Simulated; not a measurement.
# Ce4N4, PBE: a self-consistent calculation at fixed positions

Program: an electronic-structure code (development build), plane waves with its own PAW datasets. The cell is strained, with displaced atoms. It was generated, and needn't be a real material.

## Input

Lengths are in Å, energies in eV and positions fractional. Keys for the starting density, mixing and convergence are left out.

```yaml
crystal:
  lattice:
    - [-2.561306, -0.003766, 2.628974]
    - [2.467284, -5.261892, 2.542483]
    - [2.509935, 5.297011, 2.570071]
  atoms:
    - { symbol: Ce, position: [0.990707, 0.00631, 0.993788], spin: 1.0 }
    - { symbol: Ce, position: [0.002164, 0.508699, 0.511592], spin: 1.0 }
    - { symbol: Ce, position: [0.507896, 0.016011, 0.493706], spin: 1.0 }
    - { symbol: Ce, position: [0.493969, 0.505951, 0.998171], spin: 1.0 }
    - { symbol: "N", position: [0.005778, 0.25249, 0.758633] }
    - { symbol: "N", position: [0.981984, 0.746995, 0.25442] }
    - { symbol: "N", position: [0.492144, 0.257189, 0.251869] }
    - { symbol: "N", position: [0.495222, 0.762142, 0.747398] }
kpoints:
  mp_grid: { grid: [5, 3, 3], shift: [0.0, 0.5, 0.0] }
magnetization:
  spin_polarized: true
scf:
  occupations: { method: fermi_dirac }
hamiltonian:
  pseudopotentials: { kind: paw }
  xc: pbe
basis:
  ecutwfc: 420
```

## Result

- Free energy: -27849.8933 eV per cell, -3481.2367 eV per atom (its zero depends on the PAW datasets)
- Energy extrapolated to zero smearing: -27849.6625 eV per cell
- Valence electrons: 68
- k-points at the start of the run: 23
- Spin: collinear
- Total spin moment of the cell: about 1.3 μB

Electrons near each atom are the smooth valence density's integral over a sphere (radii in Å: Ce 1.40, N 1.02). The spheres may overlap, only waves up to 11 Å⁻¹ are summed, and the values aren't ionic charges. The spin moments are the program's own, from other spheres that don't overlap.

| Atom | Electrons | Spin moment, μB |
|---|---|---|
| Ce 1 | 9.37 | 0.28 |
| Ce 2 | 9.37 | 0.27 |
| Ce 3 | 9.37 | 0.28 |
| Ce 4 | 9.37 | 0.29 |
| N 5 | 4.75 | -0.03 |
| N 6 | 4.72 | -0.03 |
| N 7 | 4.73 | -0.03 |
| N 8 | 4.74 | -0.03 |

Long-wave Fourier components of the smooth valence density, as its integral over the cell times exp(-iG·r), in electrons:

| h k l | d, Å | Re | Im |
|---|---|---|---|
| 0 0 1 | 5.937 | 0.02 | 0.76 |
| 0 1 0 | 5.884 | -0.05 | -0.45 |
| 0 1 -1 | 5.279 | 0.05 | 0.14 |
| 1 0 0 | 3.669 | -0.02 | 0.34 |
| 0 1 1 | 3.566 | -0.03 | -0.09 |
| 0 1 -2 | 3.168 | -0.47 | -1.63 |
| 1 0 1 | 3.151 | 0.69 | 0.61 |
| 1 1 0 | 3.146 | -0.80 | 1.16 |
| 0 2 -1 | 3.144 | 0.58 | 0.31 |
| 1 0 -1 | 3.093 | -0.28 | -0.77 |
| 1 -1 0 | 3.082 | 0.35 | 0.39 |
| 1 1 -1 | 3.016 | 4.41 | -1.40 |
| 1 -1 1 | 3.010 | 4.38 | 0.61 |
| 0 0 2 | 2.969 | 4.10 | 0.69 |

This state isn't known to be the ground state. An open f shell has many self-consistent states, and a run often ends in a higher one.
